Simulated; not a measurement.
# As6Pb, a composed functional: a self-consistent calculation at fixed positions

Program: an electronic-structure code (development build), plane waves with its own PAW datasets. The cell is a crystal's, with a point defect. It was generated, and needn't be a real material.

## Input

Lengths are in Å, energies in eV and positions fractional. Keys for the starting density, mixing and convergence are left out.

```yaml
crystal:
  lattice:
    - [0.035946, 4.702975, 4.674722]
    - [4.818404, -0.004456, 4.715125]
    - [4.771745, 4.696718, 0.042203]
  atoms:
    - { symbol: As, position: [0.75091, 0.214717, 0.32387] }
    - { symbol: As, position: [0.260612, 0.76429, 0.252261] }
    - { symbol: As, position: [0.265762, 0.727398, 0.774746] }
    - { symbol: As, position: [0.747285, 0.27912, 0.732338] }
    - { symbol: As, position: [0.260602, 0.270148, 0.741614] }
    - { symbol: As, position: [0.764098, 0.7545, 0.233127] }
    - { symbol: Pb, position: [0.035955, 0.981758, 0.020732] }
kpoints:
  mp_grid: { grid: [4, 4, 4], shift: [0.5, 0.0, 0.5] }
magnetization:
  spin_polarized: false
scf:
  occupations: { method: fermi_dirac }
  lower_state_search: "off"
hamiltonian:
  pseudopotentials: { kind: paw }
  xc: { exchange: pbe, correlation: none }
basis:
  ecutwfc: 420
```

## Result

- Free energy: -40630.0653 eV per cell, -5804.2950 eV per atom (its zero depends on the PAW datasets)
- Energy extrapolated to zero smearing: -40629.9846 eV per cell
- Valence electrons: 104
- k-points at the start of the run: 32
- Spin: not polarised

Electrons near each atom are the smooth valence density's integral over a sphere (radii in Å: As 1.40, Pb 1.40). The spheres may overlap, only waves up to 11 Å⁻¹ are summed, and the values aren't ionic charges.

| Atom | Electrons |
|---|---|
| As 1 | 13.72 |
| As 2 | 14.16 |
| As 3 | 13.83 |
| As 4 | 13.65 |
| As 5 | 13.82 |
| As 6 | 13.86 |
| Pb 7 | 12.95 |

Long-wave Fourier components of the smooth valence density, as its integral over the cell times exp(-iG·r), in electrons:

| h k l | d, Å | Re | Im |
|---|---|---|---|
| 0 1 0 | 5.482 | 9.64 | 1.79 |
| 1 1 1 | 5.475 | 5.92 | -2.08 |
| 1 0 0 | 5.420 | 8.83 | -2.47 |
| 0 0 1 | 5.410 | 6.29 | -0.29 |
| 0 1 1 | 4.777 | 35.5 | 0.86 |
| 1 0 1 | 4.702 | 32.9 | -12.9 |
| 1 1 0 | 4.673 | 34.7 | 1.90 |
| 1 2 1 | 3.370 | -13.5 | -3.12 |
| 1 -1 0 | 3.355 | -12.8 | -0.20 |
| 1 1 2 | 3.347 | -10.6 | 8.26 |
| 2 1 1 | 3.315 | -13.9 | -2.46 |
| 0 1 -1 | 3.314 | -15.5 | 19.0 |
| 1 0 -1 | 3.312 | -11.8 | -4.31 |
| 0 2 1 | 2.886 | 5.66 | 1.10 |

This state isn't known to be the ground state.
